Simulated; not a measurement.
# MnSbBa2O6, r2SCAN +U: a self-consistent calculation at fixed positions

Program: an electronic-structure code (development build), plane waves with its own PAW datasets. The cell is a known structure type with other elements put in, at an estimated volume. It was generated, and needn't be a real material.

## Input

Lengths are in Å, energies in eV and positions fractional. Keys for the starting density, mixing and convergence are left out.

```yaml
crystal:
  lattice:
    - [0.0, 4.01061951, 4.01061951]
    - [4.01061951, 0.0, 4.01061951]
    - [4.01061951, 4.01061951, 0.0]
  symmetry: { detect: false, time_reversal: true }
  atoms:
    - { symbol: Mn, position: [0.0, 0.0, 0.0], spin: 4.0 }
    - { symbol: Sb, position: [0.5, 0.5, 0.5] }
    - { symbol: Ba, position: [0.25, 0.25, 0.25] }
    - { symbol: Ba, position: [0.75, 0.75, 0.75] }
    - { symbol: O, position: [0.746844658, 0.253155342, 0.253155342] }
    - { symbol: O, position: [0.253155342, 0.746844658, 0.746844658] }
    - { symbol: O, position: [0.253155342, 0.746844658, 0.253155342] }
    - { symbol: O, position: [0.746844658, 0.253155342, 0.746844658] }
    - { symbol: O, position: [0.253155342, 0.253155342, 0.746844658] }
    - { symbol: O, position: [0.746844658, 0.746844658, 0.253155342] }
kpoints:
  mp_grid: { grid: [4, 4, 4], shift: [0.0, 0.0, 0.0] }
magnetization:
  spin_polarized: true
scf:
  occupations: { method: fermi_dirac, width: 0.0122 }
hamiltonian:
  pseudopotentials: { kind: paw }
  xc: r2scan
  hubbard:
    projectors: all-electron-ortho-atomic
    sites: [{ species: Mn, l: d, u_eff: 4.84 }]
basis:
  ecutwfc: 500
```

## Result

- Free energy: -25750.2433 eV per cell, -2575.0243 eV per atom (its zero depends on the PAW datasets)
- Energy extrapolated to zero smearing: -25750.2425 eV per cell
- Valence electrons: 86
- k-points at the start of the run: 36
- Spin: collinear
- Total spin moment of the cell: about 4.0 μB

Electrons near each atom are the smooth valence density's integral over a sphere (radii in Å: Mn 1.40, Sb 1.40, Ba 1.40, O 0.95). The spheres may overlap, only waves up to 11 Å⁻¹ are summed, and the values aren't ionic charges. The spin moments are the program's own, from other spheres that don't overlap.

| Atom | Electrons | Spin moment, μB |
|---|---|---|
| Mn 1 | 14.64 | 3.76 |
| Sb 2 | 14.00 | 0.02 |
| Ba 3 | 7.43 | 0.00 |
| Ba 4 | 7.43 | 0.00 |
| O 5 | 5.78 | -0.05 |
| O 6 | 5.78 | -0.05 |
| O 7 | 5.78 | -0.06 |
| O 8 | 5.78 | -0.06 |
| O 9 | 5.78 | -0.05 |
| O 10 | 5.78 | -0.05 |

Eigenvalues of the Hubbard occupation matrices (spin up; spin down):

- Mn 1 3d: 0.78 0.84 1.00 1.00 1.00; 0.05 0.05 0.05 0.13 0.13

Long-wave Fourier components of the smooth valence density, as the integral over the cell of the density times exp(-iG·r), in electrons:

| h k l | d, Å | Re | Im |
|---|---|---|---|
| 0 0 1 | 4.631 | 0.36 | 0.00 |
| 0 1 0 | 4.631 | 0.36 | 0.00 |
| 1 0 0 | 4.631 | 0.36 | 0.00 |
| 1 1 1 | 4.631 | 0.36 | 0.00 |
| 0 1 1 | 4.011 | 22.1 | 0.00 |
| 1 0 1 | 4.011 | 22.1 | 0.00 |
| 1 1 0 | 4.011 | 22.1 | 0.00 |
| 0 1 -1 | 2.836 | 15.5 | 0.00 |
| 1 0 -1 | 2.836 | 15.5 | 0.00 |
| 1 1 2 | 2.836 | 15.5 | 0.00 |
| 1 2 1 | 2.836 | 15.5 | 0.00 |
| 1 -1 0 | 2.836 | 15.5 | 0.00 |
| 2 1 1 | 2.836 | 15.5 | 0.00 |
| 0 1 2 | 2.418 | 1.77 | 0.00 |

This state isn't known to be the ground state.
